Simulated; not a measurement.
# SmO, a composed functional: a self-consistent calculation at fixed positions

Program: an electronic-structure code (development build), plane waves with its own PAW datasets. The cell matches entry 9008717 of the Crystallography Open Database, at 1.031 times its volume per atom.

## Input

Lengths are in Å, energies in eV and positions fractional. Keys for the starting density, mixing and convergence are left out.

```yaml
crystal:
  lattice:
    - [0.0, 2.51997199, 2.51997199]
    - [2.51997199, 0.0, 2.51997199]
    - [2.51997199, 2.51997199, 0.0]
  atoms:
    - { symbol: Sm, position: [0.0, 0.0, 0.0] }
    - { symbol: O, position: [0.5, 0.5, 0.5] }
kpoints:
  mp_grid: { grid: [6, 6, 6], shift: [0.0, 0.0, 0.0] }
magnetization:
  spin_polarized: false
scf:
  occupations: { method: gaussian, width: 0.0218 }
  lower_state_search: "off"
hamiltonian:
  pseudopotentials: { kind: paw }
  xc:
    exchange: { pbe: { weight: 1.0, kappa: 0.497, mu: 0.2594 } }
    correlation: pbe
basis:
  ecutwfc: 420
```

## Result

- Free energy: -8839.5509 eV per cell, -4419.7755 eV per atom (its zero depends on the PAW datasets)
- Energy extrapolated to zero smearing: -8839.5473 eV per cell
- Valence electrons: 22
- k-points at the start of the run: 16
- Spin: not polarised

Electrons near each atom are the smooth valence density's integral over a sphere (radii in Å: Sm 1.40, O 0.95). The spheres may overlap, only waves up to 11 Å⁻¹ are summed, and the values aren't ionic charges.

| Atom | Electrons |
|---|---|
| Sm 1 | 13.80 |
| O 2 | 5.61 |

Long-wave Fourier components of the smooth valence density, as its integral over the cell times exp(-iG·r), in electrons:

| h k l | d, Å | Re | Im |
|---|---|---|---|
| 0 0 1 | 2.910 | 4.04 | 0.00 |
| 0 1 0 | 2.910 | 4.04 | 0.00 |
| 1 0 0 | 2.910 | 4.04 | 0.00 |
| 1 1 1 | 2.910 | 4.04 | 0.00 |
| 0 1 1 | 2.520 | 11.1 | 0.00 |
| 1 0 1 | 2.520 | 11.1 | 0.00 |
| 1 1 0 | 2.520 | 11.1 | 0.00 |
| 0 1 -1 | 1.782 | 6.53 | 0.00 |
| 1 0 -1 | 1.782 | 6.53 | 0.00 |
| 1 1 2 | 1.782 | 6.53 | 0.00 |
| 1 -1 0 | 1.782 | 6.53 | 0.00 |
| 1 2 1 | 1.782 | 6.53 | 0.00 |
| 2 1 1 | 1.782 | 6.53 | 0.00 |
| 0 1 2 | 1.520 | 0.91 | 0.00 |

A later search on this cell and these settings reached a state 16 meV per atom lower, so the state above isn't the ground state.
